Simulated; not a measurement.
# F6SnCu, PBE: a self-consistent calculation at fixed positions

Program: an electronic-structure code (development build), plane waves with its own PAW datasets. The cell is disordered. It was generated, and needn't be a real material.

## Input

Lengths are in Å, energies in eV and positions fractional. Keys for the starting density, mixing and convergence are left out.

```yaml
crystal:
  lattice:
    - [4.282663, -0.966656, 0.151666]
    - [0.983435, 5.306249, 0.002722]
    - [0.010902, 0.266167, 5.132442]
  atoms:
    - { symbol: F, position: [0.911657, 0.232294, 0.483605] }
    - { symbol: F, position: [0.604293, 0.050268, 0.820769] }
    - { symbol: F, position: [0.62634, 0.592399, 0.860077] }
    - { symbol: F, position: [0.357122, 0.43186, 0.435986] }
    - { symbol: Sn, position: [0.11227, 0.302915, 0.973472] }
    - { symbol: Cu, position: [0.878401, 0.778033, 0.300105] }
    - { symbol: F, position: [0.424184, 0.05469, 0.452852] }
    - { symbol: F, position: [0.237434, 0.749627, 0.711443] }
kpoints:
  mp_grid: { grid: [4, 4, 4], shift: [0.0, 0.0, 0.5] }
magnetization:
  spin_polarized: false
scf:
  occupations: { method: fermi_dirac }
  lower_state_search: "off"
hamiltonian:
  pseudopotentials: { kind: paw }
  xc: pbe
basis:
  ecutwfc: 420
```

## Result

- Free energy: -17486.4140 eV per cell, -2185.8017 eV per atom (its zero depends on the PAW datasets)
- Energy extrapolated to zero smearing: -17486.1952 eV per cell
- Valence electrons: 75
- k-points at the start of the run: 32
- Spin: not polarised

Electrons near each atom are the smooth valence density's integral over a sphere (radii in Å: F 0.96, Sn 1.40, Cu 1.40). The spheres may overlap, only waves up to 11 Å⁻¹ are summed, and the values aren't ionic charges.

| Atom | Electrons |
|---|---|
| F 1 | 6.50 |
| F 2 | 6.49 |
| F 3 | 6.51 |
| F 4 | 6.47 |
| Sn 5 | 11.63 |
| Cu 6 | 17.56 |
| F 7 | 6.43 |
| F 8 | 6.46 |

Long-wave Fourier components of the smooth valence density, as its integral over the cell times exp(-iG·r), in electrons:

| h k l | d, Å | Re | Im |
|---|---|---|---|
| 0 1 0 | 5.385 | 0.97 | 2.94 |
| 0 0 1 | 5.130 | -7.62 | -2.18 |
| 1 0 0 | 4.388 | 6.57 | 2.40 |
| 0 1 1 | 3.817 | 1.66 | -5.02 |
| 0 1 -1 | 3.620 | -12.7 | -1.97 |
| 1 -1 0 | 3.470 | 8.76 | 3.19 |
| 1 0 1 | 3.381 | 9.60 | -13.4 |
| 1 1 0 | 3.337 | -12.9 | 7.95 |
| 1 0 -1 | 3.291 | -6.08 | 13.9 |
| 1 -1 -1 | 2.892 | 12.1 | 23.2 |
| 1 1 1 | 2.868 | 7.30 | 1.32 |
| 1 -1 1 | 2.858 | -6.07 | -10.0 |
| 1 1 -1 | 2.731 | -17.8 | -18.7 |
| 0 2 0 | 2.692 | -15.3 | 1.11 |

This state isn't known to be the ground state.
